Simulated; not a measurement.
# Ba4Hg2, PBE: a self-consistent calculation at fixed positions

Program: an electronic-structure code (development build), plane waves with its own PAW datasets. The cell is strained, with displaced atoms. It was generated, and needn't be a real material.

## Input

Lengths are in Å, energies in eV and positions fractional. Keys for the starting density, mixing and convergence are left out.

```yaml
crystal:
  lattice:
    - [-0.014653, 8.318967, -0.176134]
    - [4.146805, -0.007327, 0.030327]
    - [2.014898, 2.235333, -7.528035]
  atoms:
    - { symbol: Ba, position: [0.215029, 0.371787, 0.282005] }
    - { symbol: Ba, position: [0.710353, 0.356564, 0.226367] }
    - { symbol: Ba, position: [0.300629, 0.646425, 0.777004] }
    - { symbol: Ba, position: [0.816972, 0.480639, 0.753372] }
    - { symbol: Hg, position: [0.014971, 0.993769, 0.993655] }
    - { symbol: Hg, position: [0.488349, 0.02625, 0.992003] }
kpoints:
  mp_grid: { grid: [3, 5, 3], shift: [0.5, 0.0, 0.5] }
magnetization:
  spin_polarized: false
scf:
  occupations: { method: methfessel_paxton, width: 0.0469 }
  lower_state_search: "off"
hamiltonian:
  pseudopotentials: { kind: paw }
  xc: pbe
basis:
  ecutwfc: 420
```

## Result

- Free energy: -51426.6435 eV per cell, -8571.1072 eV per atom (its zero depends on the PAW datasets)
- Energy extrapolated to zero smearing: -51426.6429 eV per cell
- Valence electrons: 80
- k-points at the start of the run: 23
- Spin: not polarised

Electrons near each atom are the smooth valence density's integral over a sphere (radii in Å: Ba 1.40, Hg 1.40). The spheres may overlap, only waves up to 11 Å⁻¹ are summed, and the values aren't ionic charges.

| Atom | Electrons |
|---|---|
| Ba 1 | 7.36 |
| Ba 2 | 7.37 |
| Ba 3 | 7.40 |
| Ba 4 | 7.39 |
| Hg 5 | 18.65 |
| Hg 6 | 18.65 |

Long-wave Fourier components of the smooth valence density, as its integral over the cell times exp(-iG·r), in electrons:

| h k l | d, Å | Re | Im |
|---|---|---|---|
| 1 0 0 | 7.925 | 0.52 | -3.48 |
| 0 0 1 | 7.494 | 38.1 | 1.83 |
| 1 0 1 | 6.528 | -0.63 | -0.70 |
| 1 0 -1 | 4.768 | -1.08 | -2.16 |
| 2 0 1 | 4.050 | 18.0 | 2.96 |
| 0 1 0 | 4.011 | 15.3 | -6.14 |
| 0 1 1 | 3.982 | 18.8 | -1.29 |
| 2 0 0 | 3.962 | 13.3 | 1.59 |
| 1 0 2 | 3.874 | 4.47 | -2.62 |
| 0 0 2 | 3.747 | 11.0 | 4.88 |
| 1 -1 0 | 3.701 | -5.00 | -5.34 |
| 1 1 1 | 3.681 | 5.53 | 2.45 |
| 1 1 0 | 3.468 | 3.10 | -1.68 |
| 1 -1 -1 | 3.446 | -1.58 | -1.38 |

This state isn't known to be the ground state.
